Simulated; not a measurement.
# SrCl4O8, r2SCAN: a self-consistent calculation at fixed positions

Program: an electronic-structure code (development build), plane waves with its own PAW datasets. The cell is a crystal's, with a point defect. It was generated, and needn't be a real material.

## Input

Lengths are in Å, energies in eV and positions fractional. Keys for the starting density, mixing and convergence are left out.

```yaml
crystal:
  lattice:
    - [6.367007, -0.243591, -0.148464]
    - [3.443228, -6.446318, -0.040262]
    - [0.148435, 0.031854, -6.197471]
  atoms:
    - { symbol: Sr, position: [0.271713, 0.480382, 0.777046] }
    - { symbol: Cl, position: [0.551844, 0.8638, 0.775267] }
    - { symbol: Cl, position: [0.957764, 0.147088, 0.723798] }
    - { symbol: Cl, position: [0.421345, 0.161103, 0.290119] }
    - { symbol: Cl, position: [0.05655, 0.889393, 0.286242] }
    - { symbol: O, position: [0.504784, 0.68747, 0.888795] }
    - { symbol: O, position: [0.041645, 0.306393, 0.886312] }
    - { symbol: O, position: [0.725753, 0.264485, 0.607974] }
    - { symbol: O, position: [0.796912, 0.716127, 0.617428] }
    - { symbol: O, position: [0.488519, 0.313555, 0.0796] }
    - { symbol: O, position: [0.02298, 0.729769, 0.071039] }
    - { symbol: O, position: [0.336546, 0.708175, 0.416468] }
    - { symbol: O, position: [0.175579, 0.287465, 0.432919] }
kpoints:
  mp_grid: { grid: [4, 3, 3], shift: [0.0, 0.0, 0.0] }
magnetization:
  spin_polarized: false
scf:
  occupations: { method: fermi_dirac }
  lower_state_search: "off"
hamiltonian:
  pseudopotentials: { kind: paw }
  xc: r2scan
total_charge: -2
basis:
  ecutwfc: 500
```

## Result

- Free energy: -12412.8842 eV per cell, -954.8372 eV per atom (its zero depends on the PAW datasets)
- Energy extrapolated to zero smearing: -12412.8822 eV per cell
- Valence electrons: 88
- k-points at the start of the run: 19
- Spin: not polarised

Electrons near each atom are the smooth valence density's integral over a sphere (radii in Å: Sr 1.40, Cl 1.28, O 0.95). The spheres may overlap, only waves up to 11 Å⁻¹ are summed, and the values aren't ionic charges.

| Atom | Electrons |
|---|---|
| Sr 1 | 8.10 |
| Cl 2 | 7.04 |
| Cl 3 | 7.13 |
| Cl 4 | 6.75 |
| Cl 5 | 6.25 |
| O 6 | 5.71 |
| O 7 | 5.53 |
| O 8 | 5.88 |
| O 9 | 5.66 |
| O 10 | 5.52 |
| O 11 | 5.48 |
| O 12 | 5.46 |
| O 13 | 5.71 |

Long-wave Fourier components of the smooth valence density, as its integral over the cell times exp(-iG·r), in electrons:

| h k l | d, Å | Re | Im |
|---|---|---|---|
| 0 1 0 | 6.310 | -4.75 | -2.13 |
| 0 0 1 | 6.192 | -1.23 | 12.2 |
| 1 1 0 | 5.860 | 0.67 | 5.00 |
| 1 0 0 | 5.497 | -0.41 | -9.98 |
| 0 1 -1 | 4.449 | -4.78 | 9.84 |
| 0 1 1 | 4.390 | -4.03 | -5.24 |
| 1 1 1 | 4.339 | 11.1 | 1.14 |
| 1 0 1 | 4.211 | -12.4 | -1.51 |
| 1 1 -1 | 4.177 | -11.7 | 7.06 |
| 1 0 -1 | 4.017 | 8.32 | -1.79 |
| 1 2 0 | 3.642 | 1.90 | -2.46 |
| 1 -1 0 | 3.384 | 5.30 | 8.30 |
| 2 1 0 | 3.173 | 4.05 | 0.50 |
| 1 2 1 | 3.162 | 20.3 | -1.91 |

This state isn't known to be the ground state.
